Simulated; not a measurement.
# B3La3Pt6, r2SCAN: a self-consistent calculation at fixed positions

Program: an electronic-structure code (development build), plane waves with its own PAW datasets. The cell is strained, with displaced atoms. It was generated, and needn't be a real material.

## Input

Lengths are in Å, energies in eV and positions fractional. Keys for the starting density, mixing and convergence are left out.

```yaml
crystal:
  lattice:
    - [5.57552, 0.047564, -0.033812]
    - [-2.746568, 4.839019, -0.011184]
    - [-0.048357, -0.046389, 7.908079]
  atoms:
    - { symbol: B, position: [0.493783, 0.984983, 0.474835] }
    - { symbol: B, position: [0.501316, 0.48223, 0.816583] }
    - { symbol: B, position: [0.010936, 0.499821, 0.175573] }
    - { symbol: La, position: [0.500105, 0.005332, 0.014034] }
    - { symbol: La, position: [0.495621, 0.525943, 0.325242] }
    - { symbol: La, position: [0.98639, 0.509518, 0.650916] }
    - { symbol: Pt, position: [0.122107, 0.302056, 0.004517] }
    - { symbol: Pt, position: [0.838053, 0.111057, 0.332847] }
    - { symbol: Pt, position: [0.70221, 0.859522, 0.660678] }
    - { symbol: Pt, position: [0.852714, 0.710748, 0.999254] }
    - { symbol: Pt, position: [0.166531, 0.831325, 0.331323] }
    - { symbol: Pt, position: [0.326922, 0.154277, 0.681936] }
kpoints:
  mp_grid: { grid: [4, 4, 3], shift: [0.5, 0.5, 0.0] }
magnetization:
  spin_polarized: false
scf:
  occupations: { method: methfessel_paxton, width: 0.2547 }
  lower_state_search: "off"
hamiltonian:
  pseudopotentials: { kind: paw }
  xc: r2scan
basis:
  ecutwfc: 500
```

## Result

- Free energy: -94495.0592 eV per cell, -7874.5883 eV per atom (its zero depends on the PAW datasets)
- Energy extrapolated to zero smearing: -94495.0604 eV per cell
- Valence electrons: 150
- k-points at the start of the run: 24
- Spin: not polarised

Electrons near each atom are the smooth valence density's integral over a sphere (radii in Å: B 1.15, La 1.40, Pt 1.40). The spheres may overlap, only waves up to 11 Å⁻¹ are summed, and the values aren't ionic charges.

| Atom | Electrons |
|---|---|
| B 1 | 3.29 |
| B 2 | 3.08 |
| B 3 | 3.17 |
| La 4 | 8.25 |
| La 5 | 8.28 |
| La 6 | 8.22 |
| Pt 7 | 17.16 |
| Pt 8 | 17.24 |
| Pt 9 | 17.12 |
| Pt 10 | 17.09 |
| Pt 11 | 17.44 |
| Pt 12 | 17.25 |

Long-wave Fourier components of the smooth valence density, as the integral over the cell of the density times exp(-iG·r), in electrons:

| h k l | d, Å | Re | Im |
|---|---|---|---|
| 0 0 1 | 7.907 | 0.39 | -2.00 |
| 1 0 0 | 4.872 | 13.9 | 2.61 |
| 0 1 0 | 4.862 | 18.6 | 4.29 |
| 1 -1 0 | 4.801 | 11.4 | 3.18 |
| 1 0 -1 | 4.178 | 12.5 | 13.3 |
| 0 1 -1 | 4.163 | -19.8 | -2.41 |
| 0 1 1 | 4.121 | -10.8 | -4.15 |
| 1 0 1 | 4.118 | 9.81 | -14.7 |
| 1 -1 -1 | 4.113 | 3.32 | -14.7 |
| 1 -1 1 | 4.096 | 14.0 | 13.3 |
| 0 0 2 | 3.954 | -1.70 | -1.21 |
| 1 0 -2 | 3.095 | 7.51 | -3.85 |
| 0 1 -2 | 3.085 | -7.48 | -0.74 |
| 1 -1 -2 | 3.059 | 3.64 | 9.39 |

This state isn't known to be the ground state.
